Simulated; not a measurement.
# PrO6C3H3, a composed functional: a self-consistent calculation at fixed positions

Program: an electronic-structure code (development build), plane waves with its own PAW datasets. The cell is strained, with displaced atoms. It was generated, and needn't be a real material.

## Input

Lengths are in Å, energies in eV and positions fractional. Keys for the starting density, mixing and convergence are left out.

```yaml
crystal:
  lattice:
    - [5.246749, 3.121111, 1.358754]
    - [-5.169642, 2.972744, 1.392188]
    - [-0.089936, -6.092813, 1.373143]
  atoms:
    - { symbol: Pr, position: [0.481446, 0.484623, 0.488427] }
    - { symbol: O, position: [0.375034, 0.36915, 0.773424] }
    - { symbol: O, position: [0.765136, 0.360852, 0.364711] }
    - { symbol: O, position: [0.370565, 0.775191, 0.369402] }
    - { symbol: O, position: [0.067072, 0.071198, 0.816156] }
    - { symbol: O, position: [0.825781, 0.079021, 0.080465] }
    - { symbol: O, position: [0.070185, 0.814187, 0.067937] }
    - { symbol: C, position: [0.099647, 0.096571, 0.637803] }
    - { symbol: C, position: [0.638437, 0.101765, 0.101523] }
    - { symbol: C, position: [0.10025, 0.640914, 0.102661] }
    - { symbol: H, position: [0.870108, 0.864829, 0.349761] }
    - { symbol: H, position: [0.35024, 0.870762, 0.869563] }
    - { symbol: H, position: [0.873845, 0.357872, 0.872819] }
kpoints:
  mp_grid: { grid: [5, 5, 5], shift: [0.0, 0.0, 0.5] }
magnetization:
  spin_polarized: false
scf:
  occupations: { method: fermi_dirac }
  lower_state_search: "off"
hamiltonian:
  pseudopotentials: { kind: paw }
  xc:
    exchange: { pbe: { weight: 1.0, kappa: 1.085, mu: 0.2151 } }
    correlation: pbe
basis:
  ecutwfc: 420
```

## Result

- Free energy: -11147.2403 eV per cell, -857.4800 eV per atom (its zero depends on the PAW datasets)
- Energy extrapolated to zero smearing: -11146.9802 eV per cell
- Valence electrons: 64
- k-points at the start of the run: 63
- Spin: not polarised

Electrons near each atom are the smooth valence density's integral over a sphere (radii in Å: Pr 1.40, O 0.95, C 1.06, H 0.66). The spheres may overlap, only waves up to 11 Å⁻¹ are summed, and the values aren't ionic charges.

| Atom | Electrons |
|---|---|
| Pr 1 | 10.30 |
| O 2 | 5.96 |
| O 3 | 6.03 |
| O 4 | 6.04 |
| O 5 | 5.96 |
| O 6 | 5.95 |
| O 7 | 6.04 |
| C 8 | 5.51 |
| C 9 | 5.66 |
| C 10 | 5.91 |
| H 11 | 0.89 |
| H 12 | 0.89 |
| H 13 | 0.92 |

Long-wave Fourier components of the smooth valence density, as its integral over the cell times exp(-iG·r), in electrons:

| h k l | d, Å | Re | Im |
|---|---|---|---|
| 1 0 -1 | 5.324 | 7.59 | 0.39 |
| 1 -1 0 | 5.207 | 7.16 | -0.06 |
| 0 1 -1 | 5.194 | 7.16 | 0.38 |
| 0 0 1 | 3.758 | 0.79 | -3.54 |
| 1 0 0 | 3.753 | 0.78 | -3.33 |
| 0 1 0 | 3.753 | 0.92 | -3.67 |
| 1 -1 -1 | 3.073 | -5.01 | -16.7 |
| 1 1 -1 | 3.062 | -4.50 | 15.6 |
| 2 -1 -1 | 3.053 | -7.65 | -0.77 |
| 1 1 -2 | 3.046 | -7.96 | 1.68 |
| 1 -1 1 | 3.022 | -4.22 | 15.9 |
| 1 -2 1 | 2.980 | -7.97 | 1.85 |
| 2 0 -2 | 2.662 | 14.1 | 0.08 |
| 1 0 -2 | 2.661 | -2.66 | 10.8 |

This state isn't known to be the ground state.
